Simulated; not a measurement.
# NiO2Na, HSE06: a self-consistent calculation at fixed positions

Program: an electronic-structure code (development build), plane waves with its own PAW datasets. The cell is a crystal's, with a point defect. It was generated, and needn't be a real material.

## Input

Lengths are in Å, energies in eV and positions fractional. Keys for the starting density, mixing and convergence are left out.

```yaml
crystal:
  lattice:
    - [-0.005051, 2.899632, -0.001362]
    - [2.710419, -1.454522, -0.00645]
    - [-0.707239, 1.453559, -5.326338]
  atoms:
    - { symbol: Ni, position: [0.322301, 0.820629, 0.208594], spin: 2.0 }
    - { symbol: O, position: [0.654072, 0.223554, 0.822102] }
    - { symbol: O, position: [0.016877, 0.013848, 0.998105] }
    - { symbol: Na, position: [0.489911, 0.485492, 0.502432] }
kpoints:
  mp_grid: { grid: [7, 7, 4], shift: [0, 0, 0] }
magnetization:
  spin_polarized: true
scf:
  occupations: { method: cold, width: 0.0332 }
hamiltonian:
  pseudopotentials: { kind: paw }
  xc: hse06
basis:
  ecutwfc: 420
```

## Result

- Free energy: -8449.7965 eV per cell, -2112.4491 eV per atom (its zero depends on the PAW datasets)
- Energy extrapolated to zero smearing: -8449.7965 eV per cell
- Valence electrons: 39
- k-points at the start of the run: 99
- Spin: collinear
- Total spin moment of the cell: about 0.3 μB

Electrons near each atom are the smooth valence density's integral over a sphere (radii in Å: Ni 1.38, O 0.95, Na 1.40). The spheres may overlap, only waves up to 11 Å⁻¹ are summed, and the values aren't ionic charges. The spin moments are the program's own, from other spheres that don't overlap.

| Atom | Electrons | Spin moment, μB |
|---|---|---|
| Ni 1 | 17.70 | 0.98 |
| O 2 | 5.40 | -0.52 |
| O 3 | 5.51 | -0.06 |
| Na 4 | 8.76 | 0.00 |

Long-wave Fourier components of the smooth valence density, as its integral over the cell times exp(-iG·r), in electrons:

| h k l | d, Å | Re | Im |
|---|---|---|---|
| 0 0 1 | 5.327 | 4.06 | -10.6 |
| 0 1 0 | 2.685 | 3.85 | 6.81 |
| 0 0 2 | 2.664 | -3.36 | -3.26 |
| 0 1 -1 | 2.532 | -2.72 | 6.15 |
| 1 -1 1 | 2.520 | -5.46 | 8.45 |
| 1 0 0 | 2.513 | -9.84 | -8.63 |
| 1 -1 0 | 2.450 | -5.84 | -1.69 |
| 1 0 1 | 2.445 | -5.94 | 1.71 |
| 0 1 1 | 2.283 | 23.8 | -2.92 |
| 1 -1 2 | 2.138 | 21.4 | 3.68 |
| 1 0 -1 | 2.132 | 18.9 | -4.19 |
| 0 1 -2 | 2.026 | -13.7 | -5.58 |
| 1 -1 -1 | 2.016 | -7.44 | -8.32 |
| 1 0 2 | 2.014 | -3.97 | 7.51 |

This state isn't known to be the ground state.
